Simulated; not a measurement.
# FeF6Rb2Na, RPBE +U: a self-consistent calculation at fixed positions

Program: an electronic-structure code (development build), plane waves with its own PAW datasets. The cell is a slab in vacuum. It was generated, and needn't be a real material.

## Input

Lengths are in Å, energies in eV and positions fractional. Keys for the starting density, mixing and convergence are left out.

```yaml
crystal:
  lattice:
    - [6.181875, 0.0, 0.0]
    - [-3.144078, 5.242651, 0.0]
    - [0.0, 0.0, 20.74726]
  atoms:
    - { symbol: Fe, position: [0.741752, 0.341118, 0.59030735], spin: 4.0 }
    - { symbol: F, position: [0.157392, 0.253059, 0.424538], spin: 0.0 }
    - { symbol: F, position: [0.172561, 0.819897, 0.40969265], spin: 0.0 }
    - { symbol: F, position: [0.526327, 0.984893, 0.54134497], spin: 0.0 }
    - { symbol: F, position: [0.588825, 0.478889, 0.55395641], spin: 0.0 }
    - { symbol: F, position: [0.077895, 0.503505, 0.53450266], spin: 0.0 }
    - { symbol: F, position: [0.733699, 0.815491, 0.42205059], spin: 0.0 }
    - { symbol: Rb, position: [0.705035, 0.295754, 0.41457837], spin: 0.0 }
    - { symbol: Rb, position: [0.085712, 0.985541, 0.52872585], spin: 0.0 }
    - { symbol: Na, position: [0.379094, 0.632039, 0.48204577], spin: 0.0 }
kpoints:
  mp_grid: { grid: [4, 4, 1], shift: [0.5, 0.5, 0.0] }
magnetization:
  spin_polarized: true
scf:
  occupations: { method: fermi_dirac }
hamiltonian:
  pseudopotentials: { kind: paw }
  xc: rpbe
  hubbard:
    projectors: all-electron-ortho-atomic
    sites: [{ species: Fe, l: d, u: 5.36, j: 0.82 }]
efield:
  axis: 3
  dipole_correction: true
basis:
  ecutwfc: 420
```

## Result

- Free energy: -17386.4966 eV per cell, -1738.6497 eV per atom (its zero depends on the PAW datasets)
- Energy extrapolated to zero smearing: -17386.4246 eV per cell
- Valence electrons: 85
- k-points at the start of the run: 8
- Spin: collinear
- Total spin moment of the cell: about 3.0 μB

Electrons near each atom are the smooth valence density's integral over a sphere (radii in Å: Fe 1.40, F 0.96, Rb 1.40, Na 1.40). The spheres may overlap, only waves up to 11 Å⁻¹ are summed, and the values aren't ionic charges. The spin moments are the program's own, from other spheres that don't overlap.

| Atom | Electrons | Spin moment, μB |
|---|---|---|
| Fe 1 | 15.51 | 3.04 |
| F 2 | 6.57 | -0.31 |
| F 3 | 6.52 | -0.40 |
| F 4 | 6.67 | 0.04 |
| F 5 | 6.77 | 0.10 |
| F 6 | 6.69 | 0.03 |
| F 7 | 6.55 | -0.34 |
| Rb 8 | 7.45 | 0.00 |
| Rb 9 | 7.49 | 0.00 |
| Na 10 | 8.61 | 0.00 |

Eigenvalues of the Hubbard occupation matrices (spin up; spin down):

- Fe 1 3d: 0.98 0.99 0.99 1.00 1.00; 0.03 0.05 0.08 0.13 0.98

Long-wave Fourier components of the smooth valence density, as its integral over the cell times exp(-iG·r), in electrons:

| h k l | d, Å | Re | Im |
|---|---|---|---|
| 0 0 1 | 20.747 | -76.9 | -0.24 |
| 0 0 2 | 10.374 | 55.2 | -0.42 |
| 0 0 3 | 6.916 | -26.7 | 2.51 |
| 1 -1 0 | 5.349 | -11.5 | -5.50 |
| 1 0 0 | 5.302 | -2.76 | 7.90 |
| 0 1 0 | 5.243 | -9.20 | -6.08 |
| 0 0 4 | 5.187 | -0.27 | -5.85 |
| 1 -1 1 | 5.179 | 14.4 | -3.03 |
| 1 -1 -1 | 5.179 | 4.83 | 10.0 |
| 1 0 1 | 5.136 | -4.59 | -8.65 |
| 1 0 -1 | 5.136 | 10.3 | -2.36 |
| 0 1 1 | 5.083 | 14.9 | -1.60 |
| 0 1 -1 | 5.083 | 1.64 | 10.2 |
| 1 -1 2 | 4.754 | -13.4 | 13.1 |

This state isn't known to be the ground state.
